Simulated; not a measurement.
# NdKF2, a composed functional: a self-consistent calculation at fixed positions

Program: an electronic-structure code (development build), plane waves with its own PAW datasets. The cell is a known structure type with other elements put in, at an estimated volume. It was generated, and needn't be a real material.

## Input

Lengths are in Å, energies in eV and positions fractional. Keys for the starting density, mixing and convergence are left out.

```yaml
crystal:
  lattice:
    - [1.835523, 3.179219, 0.0]
    - [-1.835523, 3.179219, 0.0]
    - [0.0, -2.119479, 6.585956]
  atoms:
    - { symbol: Nd, position: [0.5, 0.5, 0.5] }
    - { symbol: K, position: [0.0, 0.0, 0.0] }
    - { symbol: F, position: [0.22, 0.22, 0.66] }
    - { symbol: F, position: [0.78, 0.78, 0.34] }
kpoints:
  mp_grid: { grid: [6, 6, 3], shift: [0.0, 0.0, 0.5] }
magnetization:
  spin_polarized: false
scf:
  occupations: { method: fermi_dirac }
  lower_state_search: "off"
hamiltonian:
  pseudopotentials: { kind: paw }
  xc: { exchange: { pbe: 0.39, rpw86: 0.61 }, correlation: lda }
basis:
  ecutwfc: 420
```

## Result

- Free energy: -10651.0596 eV per cell, -2662.7649 eV per atom (its zero depends on the PAW datasets)
- Energy extrapolated to zero smearing: -10650.8277 eV per cell
- Valence electrons: 37
- k-points at the start of the run: 34
- Spin: not polarised

Electrons near each atom are the smooth valence density's integral over a sphere (radii in Å: Nd 1.40, K 1.40, F 0.96). The spheres may overlap, only waves up to 11 Å⁻¹ are summed, and the values aren't ionic charges.

| Atom | Electrons |
|---|---|
| Nd 1 | 11.76 |
| K 2 | 7.90 |
| F 3 | 6.77 |
| F 4 | 6.77 |

Long-wave Fourier components of the smooth valence density, as its integral over the cell times exp(-iG·r), in electrons:

| h k l | d, Å | Re | Im |
|---|---|---|---|
| 0 0 1 | 6.586 | -11.0 | 0.00 |
| 0 0 2 | 3.293 | 8.00 | 0.00 |
| 0 1 0 | 3.139 | 0.20 | 0.00 |
| 1 0 0 | 3.139 | 0.20 | 0.00 |
| 1 1 -1 | 3.139 | 0.19 | 0.00 |
| 0 1 -1 | 3.026 | 1.58 | 0.00 |
| 1 0 -1 | 3.026 | 1.58 | 0.00 |
| 1 1 0 | 3.026 | 1.57 | 0.00 |
| 0 1 1 | 2.673 | 17.8 | 0.00 |
| 1 0 1 | 2.673 | 17.8 | 0.00 |
| 1 1 -2 | 2.673 | 17.8 | 0.00 |
| 0 1 -2 | 2.477 | 6.95 | 0.00 |
| 1 0 -2 | 2.477 | 6.95 | 0.00 |
| 1 1 1 | 2.477 | 6.95 | 0.00 |

This state isn't known to be the ground state.
